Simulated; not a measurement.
# LiDy, RPBE: a self-consistent calculation at fixed positions

Program: an electronic-structure code (development build), plane waves with its own PAW datasets. The cell is a known structure type with other elements put in, at an estimated volume. It was generated, and needn't be a real material.

## Input

Lengths are in Å, energies in eV and positions fractional. Keys for the starting density, mixing and convergence are left out.

```yaml
crystal:
  lattice:
    - [3.718112, 0.0, 0.0]
    - [0.0, 3.718112, 0.0]
    - [0.0, 0.0, 3.718112]
  atoms:
    - { symbol: Li, position: [0.5, 0.5, 0.5] }
    - { symbol: Dy, position: [0.0, 0.0, 0.0] }
kpoints:
  mp_grid: { grid: [5, 5, 5], shift: [0.5, 0.5, 0.5] }
magnetization:
  spin_polarized: false
scf:
  occupations: { method: fermi_dirac }
  lower_state_search: "off"
hamiltonian:
  pseudopotentials: { kind: paw }
  xc: rpbe
basis:
  ecutwfc: 420
```

## Result

- Free energy: -10818.4096 eV per cell, -5409.2048 eV per atom (its zero depends on the PAW datasets)
- Energy extrapolated to zero smearing: -10818.0106 eV per cell
- Valence electrons: 23
- k-points at the start of the run: 10
- Spin: not polarised

Electrons near each atom are the smooth valence density's integral over a sphere (radii in Å: Li 1.40, Dy 1.40). The spheres may overlap, only waves up to 11 Å⁻¹ are summed, and the values aren't ionic charges.

| Atom | Electrons |
|---|---|
| Li 1 | 2.72 |
| Dy 2 | 17.86 |

Long-wave Fourier components of the smooth valence density, as its integral over the cell times exp(-iG·r), in electrons:

| h k l | d, Å | Re | Im |
|---|---|---|---|
| 0 0 1 | 3.718 | 12.3 | 0.00 |
| 0 1 0 | 3.718 | 12.3 | 0.00 |
| 1 0 0 | 3.718 | 12.3 | 0.00 |
| 0 1 1 | 2.629 | 13.2 | 0.00 |
| 0 1 -1 | 2.629 | 13.2 | 0.00 |
| 1 0 1 | 2.629 | 13.2 | 0.00 |
| 1 0 -1 | 2.629 | 13.2 | 0.00 |
| 1 1 0 | 2.629 | 13.2 | 0.00 |
| 1 -1 0 | 2.629 | 13.2 | 0.00 |
| 1 1 1 | 2.147 | 8.08 | 0.00 |
| 1 1 -1 | 2.147 | 8.08 | 0.00 |
| 1 -1 1 | 2.147 | 8.08 | 0.00 |
| 1 -1 -1 | 2.147 | 8.08 | 0.00 |
| 0 0 2 | 1.859 | 9.38 | 0.00 |

This state isn't known to be the ground state.
